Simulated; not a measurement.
# GaNi2Hf, r2SCAN: a self-consistent calculation at fixed positions

Program: an electronic-structure code (development build), plane waves with its own PAW datasets. The cell is a slab in vacuum. It was generated, and needn't be a real material.

## Input

Lengths are in Å, energies in eV and positions fractional. Keys for the starting density, mixing and convergence are left out.

```yaml
crystal:
  lattice:
    - [4.26978, 0.0, 0.0]
    - [2.231368, 3.725074, 0.0]
    - [0.0, 0.0, 19.79387551]
  atoms:
    - { symbol: Ga, position: [0.214636, 0.201424, 0.52930307] }
    - { symbol: Ni, position: [0.609922, 0.447072, 0.57057424] }
    - { symbol: Ni, position: [0.816502, 0.959943, 0.48727482] }
    - { symbol: Hf, position: [0.55873, 0.505549, 0.42942576] }
kpoints:
  mp_grid: { grid: [5, 5, 1], shift: [0.5, 0.0, 0.0] }
magnetization:
  spin_polarized: false
scf:
  occupations: { method: cold, width: 0.0282 }
  lower_state_search: "off"
hamiltonian:
  pseudopotentials: { kind: paw }
  xc: r2scan
efield:
  axis: 3
  dipole_correction: true
basis:
  ecutwfc: 500
```

## Result

- Free energy: -31210.6090 eV per cell, -7802.6523 eV per atom (its zero depends on the PAW datasets)
- Energy extrapolated to zero smearing: -31210.6087 eV per cell
- Valence electrons: 75
- k-points at the start of the run: 13
- Spin: not polarised

Electrons near each atom are the smooth valence density's integral over a sphere (radii in Å: Ga 1.40, Ni 1.38, Hf 1.40). The spheres may overlap, only waves up to 11 Å⁻¹ are summed, and the values aren't ionic charges.

| Atom | Electrons |
|---|---|
| Ga 1 | 12.08 |
| Ni 2 | 17.36 |
| Ni 3 | 17.78 |
| Hf 4 | 23.73 |

Long-wave Fourier components of the smooth valence density, as its integral over the cell times exp(-iG·r), in electrons:

| h k l | d, Å | Re | Im |
|---|---|---|---|
| 0 0 1 | 19.794 | -69.8 | -2.41 |
| 0 0 2 | 9.897 | 55.7 | 3.95 |
| 0 0 3 | 6.598 | -36.3 | -4.22 |
| 0 0 4 | 4.949 | 16.1 | 3.35 |
| 0 0 5 | 3.959 | 0.88 | -1.78 |
| 1 1 0 | 3.746 | 25.6 | -3.11 |
| 0 1 0 | 3.725 | -15.8 | -10.1 |
| 1 1 1 | 3.680 | -21.4 | -1.61 |
| 1 1 -1 | 3.680 | -23.6 | 5.29 |
| 1 0 0 | 3.663 | -21.1 | 20.3 |
| 0 1 1 | 3.661 | 17.1 | 11.1 |
| 0 1 -1 | 3.661 | 8.24 | 7.90 |
| 1 0 1 | 3.602 | 20.0 | -16.0 |
| 1 0 -1 | 3.602 | 16.4 | -21.4 |

This state isn't known to be the ground state.
